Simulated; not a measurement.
# PdGd, r2SCAN: a self-consistent calculation at fixed positions

Program: an electronic-structure code (development build), plane waves with its own PAW datasets. The system is an isolated atom, molecule or cluster in a periodic box.

## Input

Lengths are in Å, energies in eV and positions fractional. Keys for the starting density, mixing and convergence are left out.

```yaml
crystal:
  lattice:
    - [14.115669, 0.0, 0.0]
    - [0.0, 12.518021, 0.0]
    - [0.0, 0.0, 10.656573]
  atoms:
    - { symbol: Pd, position: [0.555128, 0.848671, 0.991181] }
    - { symbol: Gd, position: [0.705864, 0.058906, 0.165687] }
kpoints:
  mp_grid: { grid: [1, 1, 1], shift: [0.0, 0.0, 0.0] }
magnetization:
  spin_polarized: false
scf:
  occupations: { method: fermi_dirac }
  lower_state_search: standard
hamiltonian:
  pseudopotentials: { kind: paw }
  xc: r2scan
basis:
  ecutwfc: 500
```

## Result

- Free energy: -16318.3162 eV per cell, -8159.1581 eV per atom (its zero depends on the PAW datasets)
- Energy extrapolated to zero smearing: -16318.2942 eV per cell
- Valence electrons: 36
- k-points at the start of the run: 1
- Spin: not polarised

Electrons near each atom are the smooth valence density's integral over a sphere (radii in Å: Pd 1.40, Gd 1.40). The spheres may overlap, only waves up to 11 Å⁻¹ are summed, and the values aren't ionic charges.

| Atom | Electrons |
|---|---|
| Pd 1 | 17.02 |
| Gd 2 | 15.72 |

Long-wave Fourier components of the smooth valence density, as its integral over the cell times exp(-iG·r), in electrons:

| h k l | d, Å | Re | Im |
|---|---|---|---|
| 1 0 0 | 14.116 | -21.5 | 22.6 |
| 0 1 0 | 12.518 | 26.2 | 8.24 |
| 0 0 1 | 10.657 | 26.0 | -13.5 |
| 1 1 0 | 9.366 | -12.8 | 6.66 |
| 1 -1 0 | 9.366 | -14.6 | 29.8 |
| 1 0 1 | 8.505 | -5.18 | 16.8 |
| 1 0 -1 | 8.505 | -31.5 | 10.8 |
| 0 1 1 | 8.114 | 11.8 | -1.56 |
| 0 1 -1 | 8.114 | 23.3 | 23.3 |
| 2 0 0 | 7.058 | -0.54 | -19.0 |
| 1 1 1 | 7.035 | 0.85 | -3.43 |
| 1 1 -1 | 7.035 | -27.0 | 0.48 |
| 1 -1 1 | 7.035 | 0.65 | 30.3 |
| 1 -1 -1 | 7.035 | -19.2 | 14.4 |

This state isn't known to be the ground state.
